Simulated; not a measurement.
# Ta2O6Li2, r2SCAN: a self-consistent calculation at fixed positions

Program: an electronic-structure code (development build), plane waves with its own PAW datasets. The cell is strained, with displaced atoms. It was generated, and needn't be a real material.

## Input

Lengths are in Å, energies in eV and positions fractional. Keys for the starting density, mixing and convergence are left out.

```yaml
crystal:
  lattice:
    - [5.137175, 0.081891, -0.032114]
    - [-2.497668, 4.450891, 0.065289]
    - [-2.573575, 1.507008, 4.616186]
  atoms:
    - { symbol: Ta, position: [0.994692, 0.995989, 0.007398] }
    - { symbol: Ta, position: [0.500269, 0.502477, 0.509742] }
    - { symbol: O, position: [0.103124, 0.273416, 0.206209] }
    - { symbol: O, position: [0.73715, 0.647527, 0.209661] }
    - { symbol: O, position: [0.337946, 0.882821, 0.197902] }
    - { symbol: O, position: [0.244576, 0.378789, 0.725677] }
    - { symbol: O, position: [0.879592, 0.770956, 0.719486] }
    - { symbol: O, position: [0.625773, 0.136299, 0.704707] }
    - { symbol: Li, position: [0.276888, 0.736831, 0.841941] }
    - { symbol: Li, position: [0.785256, 0.218377, 0.33456] }
kpoints:
  mp_grid: { grid: [4, 4, 4], shift: [0.0, 0.5, 0.5] }
magnetization:
  spin_polarized: false
scf:
  occupations: { method: fermi_dirac }
  lower_state_search: "off"
hamiltonian:
  pseudopotentials: { kind: paw }
  xc: r2scan
basis:
  ecutwfc: 500
```

## Result

- Free energy: -23723.7141 eV per cell, -2372.3714 eV per atom (its zero depends on the PAW datasets)
- Energy extrapolated to zero smearing: -23723.7141 eV per cell
- Valence electrons: 68
- k-points at the start of the run: 32
- Spin: not polarised

Electrons near each atom are the smooth valence density's integral over a sphere (radii in Å: Ta 1.40, O 0.95, Li 1.40). The spheres may overlap, only waves up to 11 Å⁻¹ are summed, and the values aren't ionic charges.

| Atom | Electrons |
|---|---|
| Ta 1 | 12.34 |
| Ta 2 | 11.75 |
| O 3 | 5.82 |
| O 4 | 5.86 |
| O 5 | 5.92 |
| O 6 | 5.84 |
| O 7 | 5.81 |
| O 8 | 5.86 |
| Li 9 | 3.33 |
| Li 10 | 3.23 |

Long-wave Fourier components of the smooth valence density, as the integral over the cell of the density times exp(-iG·r), in electrons:

| h k l | d, Å | Re | Im |
|---|---|---|---|
| 0 0 1 | 4.583 | 1.32 | 0.36 |
| 1 0 0 | 4.294 | 1.52 | -0.03 |
| 0 1 0 | 4.240 | 0.56 | 0.54 |
| 1 -1 -1 | 4.215 | -0.15 | -0.52 |
| 0 1 1 | 3.798 | 16.3 | 2.60 |
| 1 0 -1 | 3.777 | 16.4 | -1.55 |
| 1 -1 0 | 3.668 | 15.7 | 2.04 |
| 1 -1 -2 | 2.737 | 10.2 | 3.47 |
| 1 0 1 | 2.736 | 11.0 | -5.01 |
| 0 1 -1 | 2.700 | 9.99 | 3.91 |
| 1 1 0 | 2.622 | 3.99 | 0.72 |
| 2 -1 -1 | 2.567 | 0.00 | 1.09 |
| 1 -2 -1 | 2.550 | 3.97 | 0.75 |
| 0 1 2 | 2.368 | 0.28 | -0.44 |

This state isn't known to be the ground state.
